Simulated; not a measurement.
# Ir4Cm2, revPBE: a self-consistent calculation at fixed positions

Program: an electronic-structure code (development build), plane waves with its own PAW datasets. The cell is strained, with displaced atoms. It was generated, and needn't be a real material.

## Input

Lengths are in Å, energies in eV and positions fractional. Keys for the starting density, mixing and convergence are left out.

```yaml
crystal:
  lattice:
    - [0.069074, 3.951375, 3.868859]
    - [3.766787, 0.135157, 3.802776]
    - [3.698421, 3.816926, 0.203523]
  atoms:
    - { symbol: Ir, position: [0.619719, 0.617429, 0.618123] }
    - { symbol: Ir, position: [0.071612, 0.657843, 0.597524] }
    - { symbol: Ir, position: [0.626135, 0.65655, 0.104961] }
    - { symbol: Ir, position: [0.675463, 0.124015, 0.574364] }
    - { symbol: Cm, position: [0.991612, 0.012042, 0.016293] }
    - { symbol: Cm, position: [0.254291, 0.255916, 0.247872] }
kpoints:
  mp_grid: { grid: [4, 4, 4], shift: [0.5, 0.5, 0.5] }
magnetization:
  spin_polarized: false
scf:
  occupations: { method: fermi_dirac }
  lower_state_search: "off"
hamiltonian:
  pseudopotentials: { kind: paw }
  xc: revpbe
basis:
  ecutwfc: 420
```

## Result

- Free energy: -80193.0708 eV per cell, -13365.5118 eV per atom (its zero depends on the PAW datasets)
- Energy extrapolated to zero smearing: -80192.5770 eV per cell
- Valence electrons: 104
- k-points at the start of the run: 32
- Spin: not polarised

Electrons near each atom are the smooth valence density's integral over a sphere (radii in Å: Ir 1.40, Cm 1.40). The spheres may overlap, only waves up to 11 Å⁻¹ are summed, and the values aren't ionic charges.

| Atom | Electrons |
|---|---|
| Ir 1 | 16.17 |
| Ir 2 | 16.42 |
| Ir 3 | 16.27 |
| Ir 4 | 16.42 |
| Cm 5 | 15.72 |
| Cm 6 | 15.64 |

Long-wave Fourier components of the smooth valence density, as its integral over the cell times exp(-iG·r), in electrons:

| h k l | d, Å | Re | Im |
|---|---|---|---|
| 1 1 1 | 4.483 | -3.54 | -7.70 |
| 1 0 0 | 4.372 | -0.17 | 11.9 |
| 0 1 0 | 4.278 | -2.23 | 7.34 |
| 0 0 1 | 4.171 | -8.34 | -0.15 |
| 1 0 1 | 3.809 | -6.39 | -2.01 |
| 1 1 0 | 3.725 | 0.68 | 0.08 |
| 0 1 1 | 3.696 | -2.42 | -2.39 |
| 2 1 1 | 2.764 | 18.8 | -11.8 |
| 1 2 1 | 2.674 | 16.2 | -5.65 |
| 1 -1 0 | 2.655 | 18.0 | 0.94 |
| 1 1 2 | 2.650 | 15.0 | 2.65 |
| 1 0 -1 | 2.576 | 14.3 | -4.38 |
| 0 1 -1 | 2.573 | 16.1 | 2.04 |
| 2 1 2 | 2.340 | 20.1 | -11.9 |

This state isn't known to be the ground state.
